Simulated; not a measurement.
# Pt4Si4Gd2, PBE: a self-consistent calculation at fixed positions

Program: an electronic-structure code (development build), plane waves with its own PAW datasets. The cell is a slab in vacuum. It was generated, and needn't be a real material.

## Input

Lengths are in Å, energies in eV and positions fractional. Keys for the starting density, mixing and convergence are left out.

```yaml
crystal:
  lattice:
    - [9.793757, 0.0, 0.0]
    - [-0.03409, -4.275901, 0.0]
    - [0.0, 0.0, 16.514463]
  atoms:
    - { symbol: Pt, position: [0.013386, 0.996631, 0.179551] }
    - { symbol: Pt, position: [0.011069, 0.483083, 0.074908] }
    - { symbol: Si, position: [0.467553, 0.002313, 0.181489] }
    - { symbol: Si, position: [0.491156, 0.505993, 0.065152] }
    - { symbol: Pt, position: [0.37059, 0.998399, 0.061534] }
    - { symbol: Pt, position: [0.624698, 0.439213, 0.202498] }
    - { symbol: Si, position: [0.128247, 0.998574, 0.067054] }
    - { symbol: Si, position: [0.881101, 0.483187, 0.195563] }
    - { symbol: Gd, position: [0.737416, 0.035647, 0.067433] }
    - { symbol: Gd, position: [0.246272, 0.443006, 0.193374] }
kpoints:
  mp_grid: { grid: [2, 4, 1], shift: [0.5, 0.0, 0.0] }
magnetization:
  spin_polarized: false
scf:
  occupations: { method: fermi_dirac }
  lower_state_search: "off"
hamiltonian:
  pseudopotentials: { kind: paw }
  xc: pbe
basis:
  ecutwfc: 420
```

## Result

- Free energy: -71288.5123 eV per cell, -7128.8512 eV per atom (its zero depends on the PAW datasets)
- Energy extrapolated to zero smearing: -71287.5537 eV per cell
- Valence electrons: 124
- k-points at the start of the run: 4
- Spin: not polarised

Electrons near each atom are the smooth valence density's integral over a sphere (radii in Å: Pt 1.40, Si 1.40, Gd 1.40). The spheres may overlap, only waves up to 11 Å⁻¹ are summed, and the values aren't ionic charges.

| Atom | Electrons |
|---|---|
| Pt 1 | 17.26 |
| Pt 2 | 17.17 |
| Si 3 | 3.63 |
| Si 4 | 3.36 |
| Pt 5 | 17.28 |
| Pt 6 | 16.92 |
| Si 7 | 4.01 |
| Si 8 | 3.47 |
| Gd 9 | 15.76 |
| Gd 10 | 15.85 |

Long-wave Fourier components of the smooth valence density, as its integral over the cell times exp(-iG·r), in electrons:

| h k l | d, Å | Re | Im |
|---|---|---|---|
| 0 0 1 | 16.515 | 76.9 | -81.5 |
| 1 0 0 | 9.793 | 7.33 | -4.11 |
| 1 0 1 | 8.424 | 2.22 | -8.10 |
| 1 0 -1 | 8.424 | 8.46 | 3.39 |
| 0 0 2 | 8.257 | -4.48 | -80.5 |
| 1 0 2 | 6.313 | -3.90 | -7.34 |
| 1 0 -2 | 6.313 | 2.45 | 10.6 |
| 0 0 3 | 5.505 | -30.4 | -26.1 |
| 2 0 0 | 4.897 | 5.29 | -6.25 |
| 1 0 3 | 4.799 | -7.04 | -2.19 |
| 1 0 -3 | 4.799 | -8.79 | 9.79 |
| 2 0 1 | 4.695 | -6.87 | -0.30 |
| 2 0 -1 | 4.695 | 14.7 | 6.80 |
| 0 1 0 | 4.276 | 1.59 | -14.1 |

This state isn't known to be the ground state.
